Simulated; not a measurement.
# CoI2, PBE: a self-consistent calculation at fixed positions

Program: an electronic-structure code (development build), plane waves with its own PAW datasets. The cell is a slab in vacuum. It was generated, and needn't be a real material.

## Input

Lengths are in Å, energies in eV and positions fractional. Keys for the starting density, mixing and convergence are left out.

```yaml
crystal:
  lattice:
    - [3.942198, 0.0, 0.0]
    - [-0.022551, 6.595339, 0.0]
    - [0.0, 0.0, 19.23487863]
  atoms:
    - { symbol: Co, position: [0.236353, 0.997091, 0.50066077] }
    - { symbol: I, position: [0.732933, 0.253732, 0.55809443] }
    - { symbol: I, position: [0.7478, 0.752257, 0.44190557] }
kpoints:
  mp_grid: { grid: [5, 3, 1], shift: [0.0, 0.5, 0.0] }
magnetization:
  spin_polarized: false
scf:
  occupations: { method: fermi_dirac, width: 0.0384 }
  lower_state_search: "off"
hamiltonian:
  pseudopotentials: { kind: paw }
  xc: pbe
efield:
  axis: 3
  dipole_correction: true
  amplitude: 0.016
basis:
  ecutwfc: 420
```

## Result

- Free energy: -20150.4469 eV per cell, -6716.8156 eV per atom (its zero depends on the PAW datasets)
- Energy extrapolated to zero smearing: -20150.4117 eV per cell
- Valence electrons: 51
- k-points at the start of the run: 8
- Spin: not polarised

Electrons near each atom are the smooth valence density's integral over a sphere (radii in Å: Co 1.39, I 1.40). The spheres may overlap, only waves up to 11 Å⁻¹ are summed, and the values aren't ionic charges.

| Atom | Electrons |
|---|---|
| Co 1 | 15.99 |
| I 2 | 15.00 |
| I 3 | 15.00 |

Long-wave Fourier components of the smooth valence density, as the integral over the cell of the density times exp(-iG·r), in electrons:

| h k l | d, Å | Re | Im |
|---|---|---|---|
| 0 0 1 | 19.235 | -48.1 | 0.07 |
| 0 0 2 | 9.617 | 40.2 | -0.13 |
| 0 1 0 | 6.595 | 15.7 | 0.28 |
| 0 0 3 | 6.412 | -29.3 | 0.19 |
| 0 1 1 | 6.239 | -4.97 | -0.41 |
| 0 1 -1 | 6.239 | -26.1 | -0.14 |
| 0 1 2 | 5.439 | -3.78 | 0.51 |
| 0 1 -2 | 5.439 | 34.0 | 0.04 |
| 0 0 4 | 4.809 | 17.9 | -0.24 |
| 0 1 3 | 4.597 | 9.02 | -0.53 |
| 0 1 -3 | 4.597 | -38.1 | -0.01 |
| 1 0 0 | 3.942 | -0.28 | 10.6 |
| 0 1 4 | 3.886 | -10.3 | 0.48 |
| 0 1 -4 | 3.886 | 38.0 | 0.03 |

This state isn't known to be the ground state. Spin polarisation was switched off, and a magnetic state may lie much lower.
